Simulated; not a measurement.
# Ag4Be2, PBE with spin-orbit coupling: a self-consistent calculation at fixed positions

Program: an electronic-structure code (development build), plane waves with its own PAW datasets. The cell is a known structure type with other elements put in, at an estimated volume. It was generated, and needn't be a real material.

## Input

Lengths are in Å, energies in eV and positions fractional. Keys for the starting density, mixing and convergence are left out.

```yaml
crystal:
  lattice:
    - [-2.104744, 3.422862, 3.588423]
    - [4.209488, 0.0, 0.0]
    - [2.104744, 3.422862, -3.588423]
  atoms:
    - { symbol: Ag, position: [0.88, 0.33, 0.22] }
    - { symbol: Ag, position: [0.28, 0.33, 0.62] }
    - { symbol: Ag, position: [0.12, 0.67, 0.78] }
    - { symbol: Ag, position: [0.72, 0.67, 0.38] }
    - { symbol: Be, position: [0.31, 0.06, 0.19] }
    - { symbol: Be, position: [0.69, 0.94, 0.81] }
kpoints:
  mp_grid: { grid: [4, 5, 4], shift: [0.0, 0.5, 0.0] }
magnetization:
  noncollinear: true
  spin_orbit: true
scf:
  occupations: { method: fermi_dirac }
hamiltonian:
  pseudopotentials: { kind: paw_fr }
  xc: pbe
basis:
  ecutwfc: 420
```

## Result

- Free energy: -30551.7099 eV per cell, -5091.9516 eV per atom (its zero depends on the PAW datasets)
- Energy extrapolated to zero smearing: -30551.6825 eV per cell
- Valence electrons: 80
- k-points at the start of the run: 27
- Spin: spinor wavefunctions, with every site's spin moment under 0.01 μB

Electrons near each atom are the smooth valence density's integral over a sphere (radii in Å: Ag 1.40, Be 1.31). The spheres may overlap, only waves up to 11 Å⁻¹ are summed, and the values aren't ionic charges.

| Atom | Electrons |
|---|---|
| Ag 1 | 18.34 |
| Ag 2 | 18.34 |
| Ag 3 | 18.34 |
| Ag 4 | 18.34 |
| Be 5 | 1.19 |
| Be 6 | 1.19 |

Long-wave Fourier components of the smooth valence density, as its integral over the cell times exp(-iG·r), in electrons:

| h k l | d, Å | Re | Im |
|---|---|---|---|
| 0 0 1 | 4.954 | -16.6 | 0.00 |
| 1 0 0 | 4.954 | 16.6 | 0.00 |
| 0 1 0 | 3.631 | -26.0 | 0.00 |
| 1 -1 -1 | 3.631 | -26.0 | 0.00 |
| 1 0 -1 | 3.588 | -29.3 | 0.00 |
| 1 0 1 | 3.423 | 43.2 | 0.00 |
| 0 1 -1 | 2.537 | 11.6 | 0.00 |
| 1 1 0 | 2.537 | -11.6 | 0.00 |
| 1 -1 -2 | 2.537 | 11.6 | 0.00 |
| 2 -1 -1 | 2.537 | -11.6 | 0.00 |
| 0 1 2 | 2.491 | -17.0 | 0.00 |
| 1 1 1 | 2.491 | -17.0 | 0.00 |
| 1 -1 1 | 2.491 | -17.0 | 0.00 |
| 2 -1 0 | 2.491 | -17.0 | 0.00 |

This state isn't known to be the ground state.
